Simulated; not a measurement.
# Si2Mn2Ho, PBE +U: a self-consistent calculation at fixed positions

Program: an electronic-structure code (development build), plane waves with its own PAW datasets. The cell is a known structure type with other elements put in, then strained and with its atoms displaced. It was generated, and needn't be a real material.

## Input

Lengths are in Å, energies in eV and positions fractional. Keys for the starting density, mixing and convergence are left out.

```yaml
crystal:
  lattice:
    - [0.12633, 4.074336, 0.109584]
    - [3.818847, 0.12633, -0.002791]
    - [1.976308, 1.954319, -5.12338]
  atoms:
    - { symbol: Si, position: [0.354914, 0.374572, 0.243242] }
    - { symbol: Si, position: [0.618298, 0.605981, 0.764371] }
    - { symbol: Mn, position: [0.7418, 0.261311, 0.497739], spin: 4.5 }
    - { symbol: Mn, position: [0.237612, 0.775154, 0.488353], spin: 4.5 }
    - { symbol: Ho, position: [0.005685, 0.00643, 0.989198], spin: 4.0 }
kpoints:
  mp_grid: { grid: [5, 5, 4], shift: [0.5, 0.5, 0.5] }
magnetization:
  spin_polarized: true
scf:
  occupations: { method: fermi_dirac }
hamiltonian:
  pseudopotentials: { kind: paw }
  xc: pbe
  hubbard:
    projectors: all-electron-ortho-atomic
    sites:
      - { species: Ho, l: f, u: 2.91, j: 0.54 }
      - { species: Mn, l: d, u: 1.95, j: 0.8 }
basis:
  ecutwfc: 420
```

## Result

- Free energy: -20389.6164 eV per cell, -4077.9233 eV per atom (its zero depends on the PAW datasets)
- Energy extrapolated to zero smearing: -20389.5720 eV per cell
- Valence electrons: 59
- k-points at the start of the run: 50
- Spin: collinear
- Total spin moment of the cell: about 7.7 μB

Electrons near each atom are the smooth valence density's integral over a sphere (radii in Å: Si 1.40, Mn 1.40, Ho 1.40). The spheres may overlap, only waves up to 11 Å⁻¹ are summed, and the values aren't ionic charges. The spin moments are the program's own, from other spheres that don't overlap.

| Atom | Electrons | Spin moment, μB |
|---|---|---|
| Si 1 | 3.84 | -0.06 |
| Si 2 | 3.74 | -0.07 |
| Mn 3 | 14.73 | 2.79 |
| Mn 4 | 14.80 | 0.80 |
| Ho 5 | 18.82 | 3.96 |

Long-wave Fourier components of the smooth valence density, as the integral over the cell of the density times exp(-iG·r), in electrons:

| h k l | d, Å | Re | Im |
|---|---|---|---|
| 0 0 1 | 5.171 | -8.32 | 0.04 |
| 1 0 0 | 3.855 | 13.3 | -0.79 |
| 1 0 1 | 3.713 | 11.5 | 0.24 |
| 0 1 1 | 3.582 | 12.3 | 0.31 |
| 0 1 0 | 3.573 | 13.5 | -0.85 |
| 1 1 1 | 2.874 | -5.35 | 0.28 |
| 1 0 -1 | 2.703 | 13.8 | -1.15 |
| 1 -1 0 | 2.696 | -5.17 | -3.38 |
| 0 0 2 | 2.586 | 29.1 | 3.34 |
| 0 1 2 | 2.562 | 12.3 | 1.18 |
| 1 0 2 | 2.560 | 13.8 | 1.41 |
| 0 1 -1 | 2.552 | 11.1 | -0.96 |
| 1 1 0 | 2.551 | 30.4 | -1.84 |
| 1 1 2 | 2.474 | 29.7 | 1.36 |

This state isn't known to be the ground state. An open f shell has many self-consistent states, and a run often ends in a higher one.
